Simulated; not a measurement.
# InSb, PBE: a self-consistent calculation at fixed positions

Program: an electronic-structure code (development build), plane waves with its own PAW datasets. The cell is a known structure type with other elements put in, at an estimated volume. It was generated, and needn't be a real material.

## Input

Lengths are in Å, energies in eV and positions fractional. Keys for the starting density, mixing and convergence are left out.

```yaml
crystal:
  lattice:
    - [0.0, 3.208181, 3.208181]
    - [3.208181, 0.0, 3.208181]
    - [3.208181, 3.208181, 0.0]
  atoms:
    - { symbol: In, position: [0.0, 0.0, 0.0] }
    - { symbol: Sb, position: [0.25, 0.25, 0.25] }
kpoints:
  mp_grid: { grid: [5, 5, 5], shift: [0.0, 0.0, 0.0] }
magnetization:
  spin_polarized: false
scf:
  occupations: { method: cold, width: 0.034 }
  lower_state_search: "off"
hamiltonian:
  pseudopotentials: { kind: paw }
  xc: pbe
basis:
  ecutwfc: 420
```

## Result

- Free energy: -12082.4365 eV per cell, -6041.2183 eV per atom (its zero depends on the PAW datasets)
- Energy extrapolated to zero smearing: -12082.4365 eV per cell
- Valence electrons: 28
- k-points at the start of the run: 10
- Spin: not polarised

Electrons near each atom are the smooth valence density's integral over a sphere (radii in Å: In 1.40, Sb 1.40). The spheres may overlap, only waves up to 11 Å⁻¹ are summed, and the values aren't ionic charges.

| Atom | Electrons |
|---|---|
| In 1 | 11.55 |
| Sb 2 | 13.24 |

Long-wave Fourier components of the smooth valence density, as its integral over the cell times exp(-iG·r), in electrons:

| h k l | d, Å | Re | Im |
|---|---|---|---|
| 0 0 1 | 3.704 | 8.86 | -10.4 |
| 0 1 0 | 3.704 | 8.86 | -10.4 |
| 1 0 0 | 3.704 | 8.86 | -10.4 |
| 1 1 1 | 3.704 | 8.86 | 10.4 |
| 0 1 1 | 3.208 | -1.41 | 0.00 |
| 1 0 1 | 3.208 | -1.41 | 0.00 |
| 1 1 0 | 3.208 | -1.41 | 0.00 |
| 0 1 -1 | 2.268 | 12.4 | 0.00 |
| 1 0 -1 | 2.268 | 12.4 | 0.00 |
| 1 1 2 | 2.268 | 12.4 | 0.00 |
| 1 2 1 | 2.268 | 12.4 | 0.00 |
| 1 -1 0 | 2.268 | 12.4 | 0.00 |
| 2 1 1 | 2.268 | 12.4 | 0.00 |
| 0 1 2 | 1.935 | 4.46 | 5.55 |

This state isn't known to be the ground state.
